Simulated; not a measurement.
# Mg4Zn8, a composed functional: a self-consistent calculation at fixed positions

Program: an electronic-structure code (development build), plane waves with its own PAW datasets. The cell is strained, with displaced atoms. It was generated, and needn't be a real material.

## Input

Lengths are in Å, energies in eV and positions fractional. Keys for the starting density, mixing and convergence are left out.

```yaml
crystal:
  lattice:
    - [2.619757, 4.532742, -0.025144]
    - [-2.547017, 4.490745, 0.006421]
    - [-0.051976, -0.017799, 8.629582]
  atoms:
    - { symbol: Mg, position: [0.32634, 0.327958, 0.059903] }
    - { symbol: Mg, position: [0.689011, 0.675839, 0.560718] }
    - { symbol: Mg, position: [0.336906, 0.312095, 0.435239] }
    - { symbol: Mg, position: [0.734192, 0.679701, 0.943414] }
    - { symbol: Zn, position: [0.028056, 0.080391, 0.003197] }
    - { symbol: Zn, position: [0.057206, 0.013152, 0.523782] }
    - { symbol: Zn, position: [0.382734, 0.750491, 0.181966] }
    - { symbol: Zn, position: [0.158598, 0.161085, 0.762202] }
    - { symbol: Zn, position: [0.878147, 0.352805, 0.244174] }
    - { symbol: Zn, position: [0.686628, 0.142016, 0.72839] }
    - { symbol: Zn, position: [0.87096, 0.790868, 0.275948] }
    - { symbol: Zn, position: [0.220058, 0.62411, 0.770934] }
kpoints:
  mp_grid: { grid: [4, 4, 2], shift: [0.0, 0.5, 0.5] }
magnetization:
  spin_polarized: false
scf:
  occupations: { method: methfessel_paxton, width: 0.0504 }
  lower_state_search: "off"
hamiltonian:
  pseudopotentials: { kind: paw }
  xc: { exchange: { slater: 0.63, rpw86: 0.37 }, correlation: pbe }
basis:
  ecutwfc: 420
```

## Result

- Free energy: -33727.7881 eV per cell, -2810.6490 eV per atom (its zero depends on the PAW datasets)
- Energy extrapolated to zero smearing: -33727.7878 eV per cell
- Valence electrons: 136
- k-points at the start of the run: 16
- Spin: not polarised

Electrons near each atom are the smooth valence density's integral over a sphere (radii in Å: Mg 1.40, Zn 1.40). The spheres may overlap, only waves up to 11 Å⁻¹ are summed, and the values aren't ionic charges.

| Atom | Electrons |
|---|---|
| Mg 1 | 9.05 |
| Mg 2 | 8.90 |
| Mg 3 | 8.92 |
| Mg 4 | 8.99 |
| Zn 5 | 11.57 |
| Zn 6 | 11.35 |
| Zn 7 | 11.42 |
| Zn 8 | 11.58 |
| Zn 9 | 11.48 |
| Zn 10 | 11.38 |
| Zn 11 | 11.33 |
| Zn 12 | 11.33 |

Long-wave Fourier components of the smooth valence density, as its integral over the cell times exp(-iG·r), in electrons:

| h k l | d, Å | Re | Im |
|---|---|---|---|
| 0 0 1 | 8.629 | 4.45 | 2.00 |
| 1 0 0 | 4.515 | 17.5 | -5.39 |
| 1 1 0 | 4.511 | 3.51 | -8.48 |
| 0 1 0 | 4.452 | 5.51 | -3.31 |
| 0 0 2 | 4.314 | -11.7 | -6.88 |
| 1 0 -1 | 4.021 | -5.73 | -3.79 |
| 1 1 -1 | 4.004 | 7.39 | -9.63 |
| 1 1 1 | 3.991 | -5.74 | -1.40 |
| 1 0 1 | 3.980 | 6.34 | -5.70 |
| 0 1 1 | 3.970 | 4.94 | 8.95 |
| 0 1 -1 | 3.943 | -12.1 | -8.99 |
| 1 0 -2 | 3.139 | -0.45 | -10.0 |
| 1 1 -2 | 3.124 | 3.85 | 1.83 |
| 1 1 2 | 3.112 | -14.6 | -18.0 |

This state isn't known to be the ground state.
